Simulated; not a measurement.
# O4I2Bi2Sr2, a composed functional: a self-consistent calculation at fixed positions

Program: an electronic-structure code (development build), plane waves with its own PAW datasets. The cell is a known structure type with other elements put in, at an estimated volume. It was generated, and needn't be a real material.

## Input

Lengths are in Å, energies in eV and positions fractional. Keys for the starting density, mixing and convergence are left out.

```yaml
crystal:
  lattice:
    - [6.012801, 0.0, 0.0]
    - [3.006401, -6.969013, 0.0]
    - [0.0, 0.0, -5.786173]
  atoms:
    - { symbol: O, position: [0.251, 0.0, 0.0] }
    - { symbol: O, position: [0.749, 0.0, 0.5] }
    - { symbol: O, position: [0.749, 0.0, 0.0] }
    - { symbol: O, position: [0.251, 0.0, 0.5] }
    - { symbol: I, position: [0.748, 0.504, 0.75] }
    - { symbol: I, position: [0.252, 0.496, 0.25] }
    - { symbol: Bi, position: [0.0689, 0.8622, 0.75] }
    - { symbol: Bi, position: [0.9311, 0.1378, 0.25] }
    - { symbol: Sr, position: [0.3971, 0.2058, 0.75] }
    - { symbol: Sr, position: [0.6029, 0.7942, 0.25] }
kpoints:
  mp_grid: { grid: [3, 3, 3], shift: [0.0, 0.5, 0.5] }
magnetization:
  spin_polarized: false
scf:
  occupations: { method: fermi_dirac, width: 0.0525 }
  lower_state_search: "off"
hamiltonian:
  pseudopotentials: { kind: paw }
  xc: { exchange: { pbe: 0.48, slater: 0.52 }, correlation: pbesol }
basis:
  ecutwfc: 420
```

## Result

- Free energy: -48415.9992 eV per cell, -4841.5999 eV per atom (its zero depends on the PAW datasets)
- Energy extrapolated to zero smearing: -48415.9992 eV per cell
- Valence electrons: 108
- k-points at the start of the run: 8
- Spin: not polarised

Electrons near each atom are the smooth valence density's integral over a sphere (radii in Å: O 0.95, I 1.40, Bi 1.40, Sr 1.40). The spheres may overlap, only waves up to 11 Å⁻¹ are summed, and the values aren't ionic charges.

| Atom | Electrons |
|---|---|
| O 1 | 5.57 |
| O 2 | 5.57 |
| O 3 | 5.57 |
| O 4 | 5.57 |
| I 5 | 15.10 |
| I 6 | 15.10 |
| Bi 7 | 12.67 |
| Bi 8 | 12.67 |
| Sr 9 | 8.03 |
| Sr 10 | 8.03 |

Long-wave Fourier components of the smooth valence density, as its integral over the cell times exp(-iG·r), in electrons:

| h k l | d, Å | Re | Im |
|---|---|---|---|
| 0 1 0 | 6.969 | 13.9 | 0.00 |
| 1 0 0 | 5.521 | 9.02 | 0.00 |
| 1 1 0 | 5.521 | 9.02 | 0.00 |
| 0 1 1 | 4.452 | -4.23 | 0.00 |
| 0 1 -1 | 4.452 | 4.23 | 0.00 |
| 1 0 1 | 3.994 | -9.13 | 0.00 |
| 1 0 -1 | 3.994 | 9.13 | 0.00 |
| 1 1 1 | 3.994 | 9.13 | 0.00 |
| 1 1 -1 | 3.994 | -9.13 | 0.00 |
| 1 2 0 | 3.676 | 9.73 | 0.00 |
| 1 -1 0 | 3.676 | 9.73 | 0.00 |
| 0 2 0 | 3.485 | 30.1 | 0.00 |
| 1 2 1 | 3.103 | -45.5 | 0.00 |
| 1 2 -1 | 3.103 | 45.5 | 0.00 |

This state isn't known to be the ground state.
